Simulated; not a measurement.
# GaV4Se8, PBE: a self-consistent calculation at fixed positions

Program: an electronic-structure code (development build), plane waves with its own PAW datasets. The cell is a known structure type with other elements put in, then strained and with its atoms displaced. It was generated, and needn't be a real material.

## Input

Lengths are in Å, energies in eV and positions fractional. Keys for the starting density, mixing and convergence are left out.

```yaml
crystal:
  lattice:
    - [3.453163, 6.061166, -0.09805]
    - [-3.593607, 6.142252, 0.021608]
    - [-0.051636, -4.104118, 5.80795]
  atoms:
    - { symbol: Ga, position: [0.000398, 0.998088, 0.992333] }
    - { symbol: V, position: [0.411366, 0.398404, 0.615156] }
    - { symbol: V, position: [0.815059, 0.400728, 0.585988] }
    - { symbol: V, position: [0.383549, 0.829606, 0.614963] }
    - { symbol: Se, position: [0.14533, 0.130494, 0.415953] }
    - { symbol: Se, position: [0.132746, 0.153064, 0.863426] }
    - { symbol: Se, position: [0.584674, 0.129454, 0.853127] }
    - { symbol: Se, position: [0.117823, 0.608069, 0.857906] }
    - { symbol: V, position: [0.388007, 0.379842, 0.162714] }
    - { symbol: Se, position: [0.606271, 0.621889, 0.357106] }
    - { symbol: Se, position: [0.119494, 0.621243, 0.34945] }
    - { symbol: Se, position: [0.637779, 0.110335, 0.36561] }
    - { symbol: Se, position: [0.626022, 0.641808, 0.888532] }
kpoints:
  mp_grid: { grid: [3, 3, 3], shift: [0.0, 0.0, 0.5] }
magnetization:
  spin_polarized: false
scf:
  occupations: { method: fermi_dirac }
  lower_state_search: "off"
hamiltonian:
  pseudopotentials: { kind: paw }
  xc: pbe
basis:
  ecutwfc: 420
```

## Result

- Free energy: -59193.2461 eV per cell, -4553.3266 eV per atom (its zero depends on the PAW datasets)
- Energy extrapolated to zero smearing: -59193.0783 eV per cell
- Valence electrons: 193
- k-points at the start of the run: 14
- Spin: not polarised

Electrons near each atom are the smooth valence density's integral over a sphere (radii in Å: Ga 1.40, V 1.40, Se 1.40). The spheres may overlap, only waves up to 11 Å⁻¹ are summed, and the values aren't ionic charges.

| Atom | Electrons |
|---|---|
| Ga 1 | 12.33 |
| V 2 | 12.39 |
| V 3 | 12.56 |
| V 4 | 12.57 |
| Se 5 | 15.17 |
| Se 6 | 15.23 |
| Se 7 | 15.25 |
| Se 8 | 15.20 |
| V 9 | 12.65 |
| Se 10 | 15.35 |
| Se 11 | 15.27 |
| Se 12 | 15.22 |
| Se 13 | 15.27 |

Long-wave Fourier components of the smooth valence density, as its integral over the cell times exp(-iG·r), in electrons:

| h k l | d, Å | Re | Im |
|---|---|---|---|
| 0 1 0 | 5.849 | -11.7 | -12.8 |
| 0 0 1 | 5.780 | -10.6 | 13.5 |
| 1 1 -1 | 5.778 | -17.4 | 18.2 |
| 1 0 0 | 5.640 | -14.1 | -14.4 |
| 1 0 -1 | 5.040 | 11.5 | -0.98 |
| 0 1 -1 | 4.968 | 10.3 | -0.54 |
| 1 1 0 | 4.958 | 10.1 | 0.03 |
| 0 1 1 | 3.585 | 11.2 | 5.10 |
| 1 2 -1 | 3.558 | 13.3 | 1.45 |
| 1 1 -2 | 3.556 | 12.1 | -6.42 |
| 1 -1 0 | 3.521 | 11.9 | -0.96 |
| 2 1 -1 | 3.487 | 13.5 | 1.57 |
| 1 0 1 | 3.463 | 13.2 | -0.24 |
| 1 0 -2 | 3.055 | 20.0 | -10.5 |

This state isn't known to be the ground state.
